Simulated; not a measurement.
# N2CLi2, a composed functional: a self-consistent calculation at fixed positions

Program: an electronic-structure code (development build), plane waves with its own PAW datasets. The cell is strained, with displaced atoms. It was generated, and needn't be a real material.

## Input

Lengths are in Å, energies in eV and positions fractional. Keys for the starting density, mixing and convergence are left out.

```yaml
crystal:
  lattice:
    - [-0.036418, 3.640481, 0.050912]
    - [3.726612, -0.036418, -0.00955]
    - [1.856323, 1.742186, -4.395434]
  atoms:
    - { symbol: "N", position: [0.142562, 0.137165, 0.722753] }
    - { symbol: "N", position: [0.854749, 0.853923, 0.285958] }
    - { symbol: C, position: [0.98339, 0.004939, 0.00338] }
    - { symbol: Li, position: [0.747605, 0.251518, 0.510947] }
    - { symbol: Li, position: [0.25439, 0.746051, 0.495059] }
kpoints:
  mp_grid: { grid: [3, 3, 3], shift: [0, 0, 0] }
magnetization:
  spin_polarized: false
scf:
  occupations: { method: fermi_dirac, width: 0.0119 }
hamiltonian:
  pseudopotentials: { kind: paw }
  xc:
    exchange: pbe
    correlation: pbe
    exx: [{ coeff: 0.203, omega: 0.453 }, { coeff: 0.134 }]
basis:
  ecutwfc: 420
```

## Result

The hybrid ran on the mesh above. Its free energy and density were then corrected to a 5×5×4 mesh, by adding the change that a PBE run showed between the two meshes.

- Free energy: -1431.5981 eV per cell, -286.3196 eV per atom (its zero depends on the PAW datasets)
- Valence electrons: 20
- k-points at the start of the run: 14
- Spin: not polarised

Electrons near each atom are the smooth valence density's integral over a sphere (radii in Å: N 1.02, C 1.06, Li 1.40). The spheres may overlap, only waves up to 11 Å⁻¹ are summed, and the values aren't ionic charges.

| Atom | Electrons |
|---|---|
| N 1 | 5.35 |
| N 2 | 5.34 |
| C 3 | 5.11 |
| Li 4 | 3.28 |
| Li 5 | 3.28 |

Long-wave Fourier components of the smooth valence density, as the integral over the cell of the density times exp(-iG·r), in electrons:

| h k l | d, Å | Re | Im |
|---|---|---|---|
| 0 0 1 | 4.415 | -3.40 | 0.07 |
| 0 1 1 | 3.439 | 7.63 | -0.12 |
| 0 1 0 | 3.427 | 7.21 | 0.07 |
| 1 0 0 | 3.397 | 7.06 | 0.28 |
| 1 0 1 | 3.332 | 7.16 | 0.10 |
| 1 -1 0 | 2.629 | 4.46 | 0.17 |
| 1 1 1 | 2.578 | 4.32 | 0.21 |
| 1 0 -1 | 2.320 | -3.10 | 0.00 |
| 0 1 2 | 2.315 | -3.65 | 0.04 |
| 0 1 -1 | 2.304 | -3.36 | -0.27 |
| 1 -1 -1 | 2.282 | 3.56 | 0.21 |
| 1 0 2 | 2.258 | -2.84 | 0.27 |
| 1 1 0 | 2.242 | 3.48 | 0.06 |
| 1 -1 1 | 2.236 | 3.66 | 0.08 |

This state isn't known to be the ground state.
